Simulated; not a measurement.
# CsI, PBE: a self-consistent calculation at fixed positions

Program: an electronic-structure code (development build), plane waves with its own PAW datasets. The cell matches entry 9008790 of the Crystallography Open Database, at 0.983 times its volume per atom.

## Input

Lengths are in Å, energies in eV and positions fractional. Keys for the starting density, mixing and convergence are left out.

```yaml
crystal:
  lattice:
    - [4.540043, 0.0, 0.0]
    - [0.0, 4.540043, 0.0]
    - [0.0, 0.0, 4.540043]
  atoms:
    - { symbol: Cs, position: [0.0, 0.0, 0.0] }
    - { symbol: I, position: [0.5, 0.5, 0.5] }
kpoints:
  mp_grid: { grid: [4, 4, 4], shift: [0.5, 0.5, 0.5] }
magnetization:
  spin_polarized: false
scf:
  occupations: { method: fermi_dirac }
  lower_state_search: "off"
hamiltonian:
  pseudopotentials: { kind: paw }
  xc: pbe
basis:
  ecutwfc: 420
```

## Result

- Free energy: -13186.7329 eV per cell, -6593.3665 eV per atom (its zero depends on the PAW datasets)
- Energy extrapolated to zero smearing: -13186.7329 eV per cell
- Valence electrons: 26
- k-points at the start of the run: 4
- Spin: not polarised

Electrons near each atom are the smooth valence density's integral over a sphere (radii in Å: Cs 1.40, I 1.40). The spheres may overlap, only waves up to 11 Å⁻¹ are summed, and the values aren't ionic charges.

| Atom | Electrons |
|---|---|
| Cs 1 | 6.68 |
| I 2 | 15.13 |

Long-wave Fourier components of the smooth valence density, as its integral over the cell times exp(-iG·r), in electrons:

| h k l | d, Å | Re | Im |
|---|---|---|---|
| 0 0 1 | 4.540 | -8.08 | 0.00 |
| 0 1 0 | 4.540 | -8.08 | 0.00 |
| 1 0 0 | 4.540 | -8.08 | 0.00 |
| 0 1 1 | 3.210 | 14.1 | 0.00 |
| 0 1 -1 | 3.210 | 14.1 | 0.00 |
| 1 0 1 | 3.210 | 14.1 | 0.00 |
| 1 0 -1 | 3.210 | 14.1 | 0.00 |
| 1 1 0 | 3.210 | 14.1 | 0.00 |
| 1 -1 0 | 3.210 | 14.1 | 0.00 |
| 1 1 1 | 2.621 | -6.65 | 0.00 |
| 1 1 -1 | 2.621 | -6.65 | 0.00 |
| 1 -1 1 | 2.621 | -6.65 | 0.00 |
| 1 -1 -1 | 2.621 | -6.65 | 0.00 |
| 0 0 2 | 2.270 | 8.82 | 0.00 |

This state isn't known to be the ground state.
